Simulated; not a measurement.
# CaF3, r2SCAN: a self-consistent calculation at fixed positions

Program: an electronic-structure code (development build), plane waves with its own PAW datasets. The system is an isolated atom, molecule or cluster in a periodic box.

## Input

Lengths are in Å, energies in eV and positions fractional. Keys for the starting density, mixing and convergence are left out.

```yaml
crystal:
  lattice:
    - [12.017996, 0.0, 0.0]
    - [0.0, 12.84757, 0.0]
    - [0.0, 0.0, 13.294225]
  atoms:
    - { symbol: Ca, position: [0.565802156, 0.560267478, 0.536103944] }
    - { symbol: F, position: [0.537562328, 0.601431182, 0.382128197] }
    - { symbol: F, position: [0.577292403, 0.39541314, 0.541268158] }
    - { symbol: F, position: [0.422707597, 0.60458686, 0.617871803] }
kpoints:
  mp_grid: { grid: [1, 1, 1], shift: [0.0, 0.0, 0.0] }
magnetization:
  spin_polarized: false
scf:
  occupations: { method: fermi_dirac }
  lower_state_search: "off"
hamiltonian:
  pseudopotentials: { kind: paw }
  xc: r2scan
basis:
  ecutwfc: 500
```

## Result

- Free energy: -4250.7001 eV per cell, -1062.6750 eV per atom (its zero depends on the PAW datasets)
- Energy extrapolated to zero smearing: -4250.5368 eV per cell
- Valence electrons: 31
- k-points at the start of the run: 1
- Spin: not polarised

Electrons near each atom are the smooth valence density's integral over a sphere (radii in Å: Ca 1.40, F 0.96). The spheres may overlap, only waves up to 11 Å⁻¹ are summed, and the values aren't ionic charges.

| Atom | Electrons |
|---|---|
| Ca 1 | 8.59 |
| F 2 | 6.58 |
| F 3 | 6.58 |
| F 4 | 6.59 |

Long-wave Fourier components of the smooth valence density, as its integral over the cell times exp(-iG·r), in electrons:

| h k l | d, Å | Re | Im |
|---|---|---|---|
| 0 0 1 | 13.294 | -26.1 | 3.78 |
| 0 1 0 | 12.848 | -25.3 | 7.46 |
| 1 0 0 | 12.018 | -27.7 | 5.07 |
| 0 1 1 | 9.239 | 21.8 | -8.25 |
| 0 1 -1 | 9.239 | 21.1 | -2.00 |
| 1 0 1 | 8.915 | 25.1 | -8.12 |
| 1 0 -1 | 8.915 | 21.5 | -2.30 |
| 1 1 0 | 8.777 | 24.5 | -11.3 |
| 1 -1 0 | 8.777 | 20.8 | 2.53 |
| 1 1 1 | 7.324 | -22.6 | 14.0 |
| 1 1 -1 | 7.324 | -18.9 | 4.58 |
| 1 -1 1 | 7.324 | -18.4 | -0.16 |
| 1 -1 -1 | 7.324 | -16.8 | -0.46 |
| 0 0 2 | 6.647 | 14.4 | -6.90 |

This state isn't known to be the ground state.
